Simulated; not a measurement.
# PrH6, r2SCAN: a self-consistent calculation at fixed positions

Program: an electronic-structure code (development build), plane waves with its own PAW datasets. The cell is a known structure type with other elements put in, at an estimated volume. It was generated, and needn't be a real material.

## Input

Lengths are in Å, energies in eV and positions fractional. Keys for the starting density, mixing and convergence are left out.

```yaml
crystal:
  lattice:
    - [4.101454, 0.0, 0.0]
    - [0.0, 4.101454, 0.0]
    - [0.0, 0.0, 4.101454]
  atoms:
    - { symbol: Pr, position: [0.0, 0.0, 0.0] }
    - { symbol: H, position: [0.5, 0.5, 0.207] }
    - { symbol: H, position: [0.5, 0.5, 0.793] }
    - { symbol: H, position: [0.207, 0.5, 0.5] }
    - { symbol: H, position: [0.793, 0.5, 0.5] }
    - { symbol: H, position: [0.5, 0.207, 0.5] }
    - { symbol: H, position: [0.5, 0.793, 0.5] }
kpoints:
  mp_grid: { grid: [5, 5, 5], shift: [0.0, 0.0, 0.0] }
magnetization:
  spin_polarized: false
scf:
  occupations: { method: fermi_dirac }
  lower_state_search: standard
hamiltonian:
  pseudopotentials: { kind: paw }
  xc: r2scan
basis:
  ecutwfc: 500
```

## Result

- Free energy: -7038.4202 eV per cell, -1005.4886 eV per atom (its zero depends on the PAW datasets)
- Energy extrapolated to zero smearing: -7038.2253 eV per cell
- Valence electrons: 19
- k-points at the start of the run: 63 (the crystal's symmetry wasn't imposed)
- Spin: not polarised

Electrons near each atom are the smooth valence density's integral over a sphere (radii in Å: Pr 1.40, H 0.66). The spheres may overlap, only waves up to 11 Å⁻¹ are summed, and the values aren't ionic charges.

| Atom | Electrons |
|---|---|
| Pr 1 | 10.25 |
| H 2 | 0.52 |
| H 3 | 0.52 |
| H 4 | 0.52 |
| H 5 | 0.52 |
| H 6 | 0.52 |
| H 7 | 0.52 |

Long-wave Fourier components of the smooth valence density, as its integral over the cell times exp(-iG·r), in electrons:

| h k l | d, Å | Re | Im |
|---|---|---|---|
| 0 0 1 | 4.101 | 5.02 | 0.00 |
| 0 1 0 | 4.101 | 5.02 | 0.00 |
| 1 0 0 | 4.101 | 5.02 | 0.00 |
| 0 1 1 | 2.900 | 5.92 | 0.00 |
| 0 1 -1 | 2.900 | 5.93 | 0.00 |
| 1 0 1 | 2.900 | 5.92 | 0.00 |
| 1 0 -1 | 2.900 | 5.93 | 0.00 |
| 1 1 0 | 2.900 | 5.92 | 0.00 |
| 1 -1 0 | 2.900 | 5.93 | 0.00 |
| 1 1 1 | 2.368 | 4.77 | 0.00 |
| 1 1 -1 | 2.368 | 4.76 | 0.00 |
| 1 -1 1 | 2.368 | 4.76 | 0.00 |
| 1 -1 -1 | 2.368 | 4.76 | 0.00 |
| 0 0 2 | 2.051 | 3.55 | 0.00 |

This state isn't known to be the ground state.
